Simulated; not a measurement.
# Ce2Si2Al2, PBE: a self-consistent calculation at fixed positions

Program: an electronic-structure code (development build), plane waves with its own PAW datasets. The cell is a known structure type with other elements put in, then strained and with its atoms displaced. It was generated, and needn't be a real material.

## Input

Lengths are in Å, energies in eV and positions fractional. Keys for the starting density, mixing and convergence are left out.

```yaml
crystal:
  lattice:
    - [4.148722, 0.043819, 0.00065]
    - [2.01788, -5.154914, -0.019216]
    - [-0.000928, -0.021663, -5.695028]
  atoms:
    - { symbol: Ce, position: [0.296657, 0.355834, 0.762336] }
    - { symbol: Ce, position: [0.689663, 0.596564, 0.252932] }
    - { symbol: Si, position: [0.581154, 0.851469, 0.720676] }
    - { symbol: Si, position: [0.427633, 0.18898, 0.250424] }
    - { symbol: Al, position: [0.992675, 0.993372, 0.007069] }
    - { symbol: Al, position: [0.929335, 0.996965, 0.492066] }
kpoints:
  mp_grid: { grid: [5, 4, 3], shift: [0.0, 0.0, 0.5] }
magnetization:
  spin_polarized: false
scf:
  occupations: { method: fermi_dirac }
  lower_state_search: "off"
hamiltonian:
  pseudopotentials: { kind: paw }
  xc: pbe
basis:
  ecutwfc: 420
```

## Result

- Free energy: -15500.0786 eV per cell, -2583.3464 eV per atom (its zero depends on the PAW datasets)
- Energy extrapolated to zero smearing: -15499.9249 eV per cell
- Valence electrons: 38
- k-points at the start of the run: 31
- Spin: not polarised

Electrons near each atom are the smooth valence density's integral over a sphere (radii in Å: Ce 1.40, Si 1.40, Al 1.40). The spheres may overlap, only waves up to 11 Å⁻¹ are summed, and the values aren't ionic charges.

| Atom | Electrons |
|---|---|
| Ce 1 | 9.46 |
| Ce 2 | 9.41 |
| Si 3 | 3.55 |
| Si 4 | 3.52 |
| Al 5 | 2.17 |
| Al 6 | 2.39 |

Long-wave Fourier components of the smooth valence density, as its integral over the cell times exp(-iG·r), in electrons:

| h k l | d, Å | Re | Im |
|---|---|---|---|
| 0 0 1 | 5.695 | -0.01 | -0.26 |
| 0 1 0 | 5.176 | -6.00 | -2.10 |
| 1 0 0 | 3.879 | -5.59 | 0.51 |
| 0 1 1 | 3.845 | 5.18 | 0.96 |
| 1 1 0 | 3.822 | -6.21 | 0.17 |
| 0 1 -1 | 3.816 | -5.99 | -2.41 |
| 1 0 -1 | 3.211 | -8.09 | -1.28 |
| 1 0 1 | 3.202 | 8.47 | -0.53 |
| 1 1 1 | 3.178 | -7.35 | -1.82 |
| 1 1 -1 | 3.170 | 7.51 | 2.31 |
| 0 0 2 | 2.848 | -9.25 | 0.41 |
| 1 -1 0 | 2.681 | 6.89 | -0.62 |
| 1 2 0 | 2.625 | 6.50 | 2.26 |
| 0 2 0 | 2.588 | -0.02 | 0.28 |

This state isn't known to be the ground state.
